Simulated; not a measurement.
# Ca4Si6Ag2, a composed functional: a self-consistent calculation at fixed positions

Program: an electronic-structure code (development build), plane waves with its own PAW datasets. The cell matches entry 1509769 of the Crystallography Open Database, at 1.021 times its volume per atom.

## Input

Lengths are in Å, energies in eV and positions fractional. Keys for the starting density, mixing and convergence are left out.

```yaml
crystal:
  lattice:
    - [-4.186361, 7.245451, 0.0]
    - [4.186361, 0.0, 4.35301]
    - [4.186361, 7.245451, 0.0]
  atoms:
    - { symbol: Ca, position: [0.24885, 0.4977, 0.75115] }
    - { symbol: Ca, position: [0.75115, 0.5023, 0.24885] }
    - { symbol: Ca, position: [0.25, 0.5, 0.25] }
    - { symbol: Ca, position: [0.75, 0.5, 0.75] }
    - { symbol: Si, position: [0.83667, 0.0, 0.32473] }
    - { symbol: Si, position: [0.16333, 0.0, 0.67527] }
    - { symbol: Si, position: [0.67527, 0.0, 0.16333] }
    - { symbol: Si, position: [0.32473, 0.0, 0.83667] }
    - { symbol: Si, position: [0.1618, 0.0, 0.1618] }
    - { symbol: Si, position: [0.8382, 0.0, 0.8382] }
    - { symbol: Ag, position: [0.66668, 0.0, 0.66668] }
    - { symbol: Ag, position: [0.33332, 0.0, 0.33332] }
kpoints:
  mp_grid: { grid: [3, 4, 3], shift: [0.5, 0.5, 0.5] }
magnetization:
  spin_polarized: false
scf:
  occupations: { method: fermi_dirac }
  lower_state_search: "off"
hamiltonian:
  pseudopotentials: { kind: paw }
  xc:
    exchange: { pbe: { weight: 1.0, kappa: 1.21, mu: 0.1269 } }
    correlation: lda
basis:
  ecutwfc: 420
```

## Result

- Free energy: -26212.6498 eV per cell, -2184.3875 eV per atom (its zero depends on the PAW datasets)
- Energy extrapolated to zero smearing: -26212.6096 eV per cell
- Valence electrons: 102
- k-points at the start of the run: 12
- Spin: not polarised

Electrons near each atom are the smooth valence density's integral over a sphere (radii in Å: Ca 1.40, Si 1.40, Ag 1.40). The spheres may overlap, only waves up to 11 Å⁻¹ are summed, and the values aren't ionic charges.

| Atom | Electrons |
|---|---|
| Ca 1 | 8.43 |
| Ca 2 | 8.43 |
| Ca 3 | 8.40 |
| Ca 4 | 8.40 |
| Si 5 | 3.49 |
| Si 6 | 3.49 |
| Si 7 | 3.49 |
| Si 8 | 3.49 |
| Si 9 | 3.48 |
| Si 10 | 3.48 |
| Ag 11 | 18.30 |
| Ag 12 | 18.30 |

Long-wave Fourier components of the smooth valence density, as its integral over the cell times exp(-iG·r), in electrons:

| h k l | d, Å | Re | Im |
|---|---|---|---|
| 1 0 1 | 7.245 | -13.6 | 0.00 |
| 0 0 1 | 5.571 | -13.2 | 0.00 |
| 0 1 1 | 5.571 | -13.2 | 0.00 |
| 1 0 0 | 5.571 | -13.2 | 0.00 |
| 1 -1 0 | 5.571 | -13.2 | 0.00 |
| 0 1 0 | 4.353 | 15.5 | 0.00 |
| 1 -1 -1 | 4.186 | 26.2 | 0.00 |
| 1 0 2 | 3.771 | 25.5 | 0.00 |
| 2 -1 1 | 3.771 | 25.5 | 0.00 |
| 1 1 2 | 3.771 | 25.5 | 0.00 |
| 2 0 1 | 3.771 | 25.5 | 0.00 |
| 1 -1 1 | 3.731 | -12.3 | 0.00 |
| 1 1 1 | 3.731 | -12.3 | 0.00 |
| 0 1 2 | 3.625 | 6.25 | 0.00 |

This state isn't known to be the ground state.
